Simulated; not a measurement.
# Al4Au4, r2SCAN: a self-consistent calculation at fixed positions

Program: an electronic-structure code (development build), plane waves with its own PAW datasets. The cell matches entry 1523318 of the Crystallography Open Database, at 1.006 times its volume per atom.

## Input

Lengths are in Å, energies in eV and positions fractional. Keys for the starting density, mixing and convergence are left out.

```yaml
crystal:
  lattice:
    - [6.412004, 0.0, 0.0]
    - [0.0, 3.334948, 0.0]
    - [-0.347141, 0.0, 6.327944]
  atoms:
    - { symbol: Al, position: [0.318, 0.25, 0.9211] }
    - { symbol: Al, position: [0.682, 0.75, 0.0789] }
    - { symbol: Au, position: [0.4737, 0.25, 0.3092] }
    - { symbol: Au, position: [0.5263, 0.75, 0.6908] }
    - { symbol: Au, position: [0.0076, 0.25, 0.1871] }
    - { symbol: Au, position: [0.9924, 0.75, 0.8129] }
    - { symbol: Al, position: [0.8215, 0.25, 0.5492] }
    - { symbol: Al, position: [0.1785, 0.75, 0.4508] }
kpoints:
  mp_grid: { grid: [3, 5, 3], shift: [0.0, 0.5, 0.5] }
magnetization:
  spin_polarized: false
scf:
  occupations: { method: fermi_dirac }
  lower_state_search: "off"
hamiltonian:
  pseudopotentials: { kind: paw }
  xc: r2scan
basis:
  ecutwfc: 500
```

## Result

- Free energy: -54819.0166 eV per cell, -6852.3771 eV per atom (its zero depends on the PAW datasets)
- Energy extrapolated to zero smearing: -54818.9917 eV per cell
- Valence electrons: 88
- k-points at the start of the run: 15
- Spin: not polarised

Electrons near each atom are the smooth valence density's integral over a sphere (radii in Å: Al 1.40, Au 1.40). The spheres may overlap, only waves up to 11 Å⁻¹ are summed, and the values aren't ionic charges.

| Atom | Electrons |
|---|---|
| Al 1 | 2.16 |
| Al 2 | 2.16 |
| Au 3 | 18.07 |
| Au 4 | 18.07 |
| Au 5 | 18.08 |
| Au 6 | 18.08 |
| Al 7 | 2.26 |
| Al 8 | 2.26 |

Long-wave Fourier components of the smooth valence density, as its integral over the cell times exp(-iG·r), in electrons:

| h k l | d, Å | Re | Im |
|---|---|---|---|
| 1 0 0 | 6.402 | 0.49 | 0.00 |
| 0 0 1 | 6.328 | 0.43 | 0.00 |
| 1 0 -1 | 4.629 | 26.0 | 0.00 |
| 1 0 1 | 4.382 | 14.6 | 0.00 |
| 2 0 0 | 3.201 | 46.6 | 0.00 |
| 0 0 2 | 3.164 | -33.8 | 0.00 |
| 1 1 0 | 2.958 | -4.85 | 0.00 |
| 1 -1 0 | 2.958 | 4.85 | 0.00 |
| 0 1 1 | 2.950 | -42.2 | 0.00 |
| 0 1 -1 | 2.950 | 42.2 | 0.00 |
| 2 0 -1 | 2.922 | -3.52 | 0.00 |
| 1 0 -2 | 2.900 | -2.11 | 0.00 |
| 2 0 1 | 2.796 | 5.15 | 0.00 |
| 1 0 2 | 2.777 | 2.97 | 0.00 |

This state isn't known to be the ground state.
